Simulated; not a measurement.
# Ga4Sb6Rh2Mn2, r2SCAN: a self-consistent calculation at fixed positions

Program: an electronic-structure code (development build), plane waves with its own PAW datasets. The cell is a stack of two films. It was generated, and needn't be a real material.

## Input

Lengths are in Å, energies in eV and positions fractional. Keys for the starting density, mixing and convergence are left out.

```yaml
crystal:
  lattice:
    - [4.52889, 0.049915, 0.006989]
    - [-2.307673, -3.876335, -0.008438]
    - [0.035236, 0.028779, 22.732547]
  atoms:
    - { symbol: Ga, position: [0.95577, 0.500372, 0.064615] }
    - { symbol: Ga, position: [0.292343, 0.203945, 0.215619] }
    - { symbol: Ga, position: [0.641802, 0.879082, 0.373196] }
    - { symbol: Ga, position: [0.970799, 0.565696, 0.545531] }
    - { symbol: Sb, position: [0.315929, 0.216414, 0.101359] }
    - { symbol: Sb, position: [0.665452, 0.869417, 0.265565] }
    - { symbol: Sb, position: [0.980032, 0.586117, 0.421188] }
    - { symbol: Sb, position: [0.30615, 0.213435, 0.580954] }
    - { symbol: Sb, position: [0.967315, 0.663878, 0.692835] }
    - { symbol: Sb, position: [0.263121, 0.313439, 0.876474] }
    - { symbol: Rh, position: [0.279707, 0.306982, 0.736933] }
    - { symbol: Rh, position: [0.596685, 0.928493, 0.902302] }
    - { symbol: Mn, position: [0.608653, 0.965234, 0.787008] }
    - { symbol: Mn, position: [0.954716, 0.606966, 0.942946] }
kpoints:
  mp_grid: { grid: [5, 5, 1], shift: [0.0, 0.5, 0.5] }
magnetization:
  spin_polarized: false
scf:
  occupations: { method: gaussian, width: 0.0793 }
  lower_state_search: "off"
hamiltonian:
  pseudopotentials: { kind: paw }
  xc: r2scan
basis:
  ecutwfc: 500
```

## Result

- Free energy: -74787.5393 eV per cell, -5341.9671 eV per atom (its zero depends on the PAW datasets)
- Energy extrapolated to zero smearing: -74787.5199 eV per cell
- Valence electrons: 206
- k-points at the start of the run: 13
- Spin: not polarised

Electrons near each atom are the smooth valence density's integral over a sphere (radii in Å: Ga 1.40, Sb 1.40, Rh 1.40, Mn 1.40). The spheres may overlap, only waves up to 11 Å⁻¹ are summed, and the values aren't ionic charges.

| Atom | Electrons |
|---|---|
| Ga 1 | 11.89 |
| Ga 2 | 11.90 |
| Ga 3 | 11.99 |
| Ga 4 | 11.92 |
| Sb 5 | 13.17 |
| Sb 6 | 13.16 |
| Sb 7 | 13.04 |
| Sb 8 | 13.08 |
| Sb 9 | 12.97 |
| Sb 10 | 13.15 |
| Rh 11 | 16.07 |
| Rh 12 | 16.34 |
| Mn 13 | 13.96 |
| Mn 14 | 14.05 |

Long-wave Fourier components of the smooth valence density, as its integral over the cell times exp(-iG·r), in electrons:

| h k l | d, Å | Re | Im |
|---|---|---|---|
| 0 0 1 | 22.732 | 12.8 | 23.8 |
| 0 0 2 | 11.366 | -10.2 | 14.0 |
| 0 0 3 | 7.577 | -4.60 | 4.27 |
| 0 0 4 | 5.683 | -7.81 | 4.39 |
| 0 0 5 | 4.546 | -18.1 | 14.0 |
| 1 -1 0 | 3.942 | 2.15 | -6.06 |
| 1 -1 1 | 3.886 | 2.34 | 3.18 |
| 1 -1 -1 | 3.881 | -0.73 | 11.6 |
| 1 0 0 | 3.866 | 6.79 | -9.31 |
| 0 1 0 | 3.851 | -6.71 | -3.25 |
| 1 0 1 | 3.812 | 0.92 | -1.48 |
| 1 0 -1 | 3.810 | -20.3 | -7.58 |
| 0 1 -1 | 3.798 | -0.76 | -5.20 |
| 0 1 1 | 3.795 | 10.1 | -20.3 |

This state isn't known to be the ground state.
